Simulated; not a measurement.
# Rh4Sr2, HSE06: a self-consistent calculation at fixed positions

Program: an electronic-structure code (development build), plane waves with its own PAW datasets. The cell matches entry 1523824 of the Crystallography Open Database, at 1.015 times its volume per atom.

## Input

Lengths are in Å, energies in eV and positions fractional. Keys for the starting density, mixing and convergence are left out.

```yaml
crystal:
  lattice:
    - [0.0, 3.86651236, 3.86651236]
    - [3.86651236, 0.0, 3.86651236]
    - [3.86651236, 3.86651236, 0.0]
  atoms:
    - { symbol: Rh, position: [0.625, 0.625, 0.625], spin: 1.0 }
    - { symbol: Rh, position: [0.125, 0.625, 0.625], spin: 1.0 }
    - { symbol: Rh, position: [0.625, 0.625, 0.125], spin: 1.0 }
    - { symbol: Rh, position: [0.625, 0.125, 0.625], spin: 1.0 }
    - { symbol: Sr, position: [0.0, 0.0, 0.0] }
    - { symbol: Sr, position: [0.25, 0.25, 0.25] }
kpoints:
  mp_grid: { grid: [4, 4, 4], shift: [0, 0, 0] }
magnetization:
  spin_polarized: true
scf:
  occupations: { method: fermi_dirac }
hamiltonian:
  pseudopotentials: { kind: paw }
  xc: hse06
basis:
  ecutwfc: 420
```

## Result

- Free energy: -32714.0621 eV per cell, -5452.3437 eV per atom (its zero depends on the PAW datasets)
- Energy extrapolated to zero smearing: -32713.9950 eV per cell
- Valence electrons: 88
- k-points at the start of the run: 8
- Spin: collinear
- Total spin moment of the cell: about -0.7 μB

Electrons near each atom are the smooth valence density's integral over a sphere (radii in Å: Rh 1.40, Sr 1.40). The spheres may overlap, only waves up to 11 Å⁻¹ are summed, and the values aren't ionic charges. The spin moments are the program's own, from other spheres that don't overlap.

| Atom | Electrons | Spin moment, μB |
|---|---|---|
| Rh 1 | 16.28 | -0.14 |
| Rh 2 | 16.28 | -0.14 |
| Rh 3 | 16.28 | -0.14 |
| Rh 4 | 16.28 | -0.14 |
| Sr 5 | 8.16 | 0.00 |
| Sr 6 | 8.16 | 0.00 |

Long-wave Fourier components of the smooth valence density, as its integral over the cell times exp(-iG·r), in electrons:

| h k l | d, Å | Re | Im |
|---|---|---|---|
| 0 0 1 | 4.465 | -12.7 | 12.7 |
| 0 1 0 | 4.465 | -12.7 | 12.7 |
| 1 0 0 | 4.465 | -12.7 | 12.7 |
| 1 1 1 | 4.465 | -12.7 | -12.7 |
| 0 1 -1 | 2.734 | 8.02 | 0.00 |
| 1 0 -1 | 2.734 | 8.02 | 0.00 |
| 1 1 2 | 2.734 | 8.02 | 0.00 |
| 1 -1 0 | 2.734 | 8.02 | 0.00 |
| 1 2 1 | 2.734 | 8.02 | 0.00 |
| 2 1 1 | 2.734 | 8.02 | 0.00 |
| 0 1 2 | 2.332 | 15.0 | 15.0 |
| 0 2 1 | 2.332 | 15.0 | 15.0 |
| 1 0 2 | 2.332 | 15.0 | 15.0 |
| 1 1 -1 | 2.332 | 15.0 | -15.0 |

This state isn't known to be the ground state.
